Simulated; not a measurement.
# Cd4F8, PBE: a self-consistent calculation at fixed positions

Program: an electronic-structure code (development build), plane waves with its own PAW datasets. The cell is strained, with displaced atoms. It was generated, and needn't be a real material.

## Input

Lengths are in Å, energies in eV and positions fractional. Keys for the starting density, mixing and convergence are left out.

```yaml
crystal:
  lattice:
    - [-5.467191, -0.127894, 0.059773]
    - [-0.059773, 0.040393, 5.353543]
    - [2.831603, 5.517954, 2.687278]
  atoms:
    - { symbol: Cd, position: [0.011348, 0.988008, 0.029438] }
    - { symbol: Cd, position: [0.4439, 0.510935, 0.990887] }
    - { symbol: Cd, position: [0.731208, 0.759614, 0.462894] }
    - { symbol: Cd, position: [0.249586, 0.219885, 0.479074] }
    - { symbol: F, position: [0.823659, 0.156644, 0.234505] }
    - { symbol: F, position: [0.384007, 0.59214, 0.255578] }
    - { symbol: F, position: [0.626083, 0.915436, 0.694141] }
    - { symbol: F, position: [0.120268, 0.354502, 0.774333] }
    - { symbol: F, position: [0.674225, 0.355011, 0.821815] }
    - { symbol: F, position: [0.129403, 0.893246, 0.75609] }
    - { symbol: F, position: [0.935066, 0.590581, 0.283712] }
    - { symbol: F, position: [0.364618, 0.163565, 0.270023] }
kpoints:
  mp_grid: { grid: [4, 4, 4], shift: [0.0, 0.0, 0.0] }
magnetization:
  spin_polarized: false
scf:
  occupations: { method: fermi_dirac }
  lower_state_search: "off"
hamiltonian:
  pseudopotentials: { kind: paw }
  xc: pbe
basis:
  ecutwfc: 420
```

## Result

- Free energy: -39485.9067 eV per cell, -3290.4922 eV per atom (its zero depends on the PAW datasets)
- Energy extrapolated to zero smearing: -39485.9067 eV per cell
- Valence electrons: 136
- k-points at the start of the run: 36
- Spin: not polarised

Electrons near each atom are the smooth valence density's integral over a sphere (radii in Å: Cd 1.40, F 0.96). The spheres may overlap, only waves up to 11 Å⁻¹ are summed, and the values aren't ionic charges.

| Atom | Electrons |
|---|---|
| Cd 1 | 18.53 |
| Cd 2 | 18.71 |
| Cd 3 | 18.48 |
| Cd 4 | 19.01 |
| F 5 | 6.71 |
| F 6 | 6.73 |
| F 7 | 6.71 |
| F 8 | 6.69 |
| F 9 | 6.69 |
| F 10 | 6.70 |
| F 11 | 6.71 |
| F 12 | 6.81 |

Long-wave Fourier components of the smooth valence density, as its integral over the cell times exp(-iG·r), in electrons:

| h k l | d, Å | Re | Im |
|---|---|---|---|
| 0 0 1 | 5.429 | 0.37 | -9.18 |
| 1 0 -1 | 4.974 | 3.02 | -4.65 |
| 0 1 1 | 4.831 | -6.64 | -0.23 |
| 1 0 0 | 4.789 | 0.45 | -6.59 |
| 0 1 0 | 4.771 | 2.89 | -4.25 |
| 1 1 0 | 3.867 | -0.13 | 2.89 |
| 1 -1 -1 | 3.780 | -0.53 | 9.57 |
| 1 1 -1 | 3.183 | 56.2 | 3.01 |
| 1 -1 -2 | 3.168 | 46.6 | -3.21 |
| 1 1 1 | 3.117 | 63.3 | 8.78 |
| 1 0 -2 | 3.085 | -3.05 | 0.39 |
| 1 -1 0 | 3.040 | 47.1 | 4.06 |
| 0 1 2 | 3.020 | 5.56 | -8.19 |
| 0 1 -1 | 2.976 | -6.29 | -3.85 |

This state isn't known to be the ground state.
